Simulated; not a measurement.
# LuB2Ir3, PBE: a self-consistent calculation at fixed positions

Program: an electronic-structure code (development build), plane waves with its own PAW datasets. The cell is a known structure type with other elements put in, then strained and with its atoms displaced. It was generated, and needn't be a real material.

## Input

Lengths are in Å, energies in eV and positions fractional. Keys for the starting density, mixing and convergence are left out.

```yaml
crystal:
  lattice:
    - [5.034523, -0.048563, -0.054762]
    - [-2.559318, 4.579214, 0.125307]
    - [-0.033515, 0.069205, 3.094949]
  atoms:
    - { symbol: Lu, position: [0.989, 0.020429, 0.988302] }
    - { symbol: B, position: [0.298657, 0.61164, 0.059569] }
    - { symbol: B, position: [0.675012, 0.369764, 0.969619] }
    - { symbol: Ir, position: [0.490638, 0.041655, 0.563113] }
    - { symbol: Ir, position: [0.455021, 0.477569, 0.559526] }
    - { symbol: Ir, position: [0.02099, 0.532396, 0.484762] }
kpoints:
  mp_grid: { grid: [4, 4, 6], shift: [0.0, 0.0, 0.5] }
magnetization:
  spin_polarized: false
scf:
  occupations: { method: gaussian, width: 0.0677 }
  lower_state_search: "off"
hamiltonian:
  pseudopotentials: { kind: paw }
  xc: pbe
basis:
  ecutwfc: 420
```

## Result

- Free energy: -50849.6422 eV per cell, -8474.9404 eV per atom (its zero depends on the PAW datasets)
- Energy extrapolated to zero smearing: -50849.6384 eV per cell
- Valence electrons: 82
- k-points at the start of the run: 48
- Spin: not polarised

Electrons near each atom are the smooth valence density's integral over a sphere (radii in Å: Lu 1.40, B 1.15, Ir 1.40). The spheres may overlap, only waves up to 11 Å⁻¹ are summed, and the values aren't ionic charges.

| Atom | Electrons |
|---|---|
| Lu 1 | 23.20 |
| B 2 | 3.98 |
| B 3 | 3.72 |
| Ir 4 | 16.63 |
| Ir 5 | 17.20 |
| Ir 6 | 17.08 |

Long-wave Fourier components of the smooth valence density, as the integral over the cell of the density times exp(-iG·r), in electrons:

| h k l | d, Å | Re | Im |
|---|---|---|---|
| 0 1 0 | 4.551 | 4.21 | -5.50 |
| 1 -1 0 | 4.439 | 6.11 | 0.79 |
| 1 0 0 | 4.371 | 6.27 | -4.88 |
| 0 0 1 | 3.092 | -8.91 | 7.81 |
| 1 -2 0 | 2.619 | 9.29 | 2.45 |
| 0 1 1 | 2.611 | 24.7 | 1.57 |
| 1 -1 -1 | 2.586 | 21.6 | 2.89 |
| 1 1 0 | 2.578 | 8.82 | 7.38 |
| 1 0 1 | 2.527 | 21.6 | -1.05 |
| 1 0 -1 | 2.521 | 21.0 | 10.4 |
| 2 -1 0 | 2.517 | 8.58 | 4.37 |
| 0 1 -1 | 2.507 | 19.9 | -2.85 |
| 1 -1 1 | 2.491 | 22.6 | 6.73 |
| 0 2 0 | 2.276 | 33.1 | -8.06 |

This state isn't known to be the ground state.
